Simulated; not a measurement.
# CrKRb2F6, PBE: a self-consistent calculation at fixed positions

Program: an electronic-structure code (development build), plane waves with its own PAW datasets. The cell is a known structure type with other elements put in, at an estimated volume. It was generated, and needn't be a real material.

## Input

Lengths are in Å, energies in eV and positions fractional. Keys for the starting density, mixing and convergence are left out.

```yaml
crystal:
  lattice:
    - [0.0, 4.37457579, 4.37457579]
    - [4.37457579, 0.0, 4.37457579]
    - [4.37457579, 4.37457579, 0.0]
  atoms:
    - { symbol: Cr, position: [0.0, 0.0, 0.0] }
    - { symbol: K, position: [0.5, 0.5, 0.5] }
    - { symbol: Rb, position: [0.25, 0.25, 0.25] }
    - { symbol: Rb, position: [0.75, 0.75, 0.75] }
    - { symbol: F, position: [0.773, 0.227, 0.227] }
    - { symbol: F, position: [0.227, 0.773, 0.227] }
    - { symbol: F, position: [0.227, 0.773, 0.773] }
    - { symbol: F, position: [0.773, 0.227, 0.773] }
    - { symbol: F, position: [0.227, 0.227, 0.773] }
    - { symbol: F, position: [0.773, 0.773, 0.227] }
kpoints:
  mp_grid: { grid: [4, 4, 4], shift: [0.0, 0.0, 0.0] }
magnetization:
  spin_polarized: false
scf:
  occupations: { method: fermi_dirac }
hamiltonian:
  pseudopotentials: { kind: paw }
  xc: pbe
total_charge: -1
basis:
  ecutwfc: 420
```

## Result

- Free energy: -16302.0599 eV per cell, -1630.2060 eV per atom (its zero depends on the PAW datasets)
- Energy extrapolated to zero smearing: -16301.8702 eV per cell
- Valence electrons: 84
- k-points at the start of the run: 8
- Spin: not polarised

Electrons near each atom are the smooth valence density's integral over a sphere (radii in Å: Cr 1.40, K 1.40, Rb 1.40, F 0.96). The spheres may overlap, only waves up to 11 Å⁻¹ are summed, and the values aren't ionic charges.

| Atom | Electrons |
|---|---|
| Cr 1 | 14.04 |
| K 2 | 8.08 |
| Rb 3 | 7.47 |
| Rb 4 | 7.47 |
| F 5 | 6.73 |
| F 6 | 6.73 |
| F 7 | 6.73 |
| F 8 | 6.73 |
| F 9 | 6.73 |
| F 10 | 6.73 |

Long-wave Fourier components of the smooth valence density, as its integral over the cell times exp(-iG·r), in electrons:

| h k l | d, Å | Re | Im |
|---|---|---|---|
| 0 0 1 | 5.051 | 10.4 | 0.00 |
| 0 1 0 | 5.051 | 10.4 | 0.00 |
| 1 0 0 | 5.051 | 10.4 | 0.00 |
| 1 1 1 | 5.051 | 10.4 | 0.00 |
| 0 1 1 | 4.375 | 19.3 | 0.00 |
| 1 0 1 | 4.375 | 19.3 | 0.00 |
| 1 1 0 | 4.375 | 19.3 | 0.00 |
| 0 1 -1 | 3.093 | 13.1 | 0.00 |
| 1 0 -1 | 3.093 | 13.1 | 0.00 |
| 1 1 2 | 3.093 | 13.1 | 0.00 |
| 1 2 1 | 3.093 | 13.1 | 0.00 |
| 1 -1 0 | 3.093 | 13.1 | 0.00 |
| 2 1 1 | 3.093 | 13.1 | 0.00 |
| 0 1 2 | 2.638 | 2.79 | 0.00 |

This state isn't known to be the ground state.
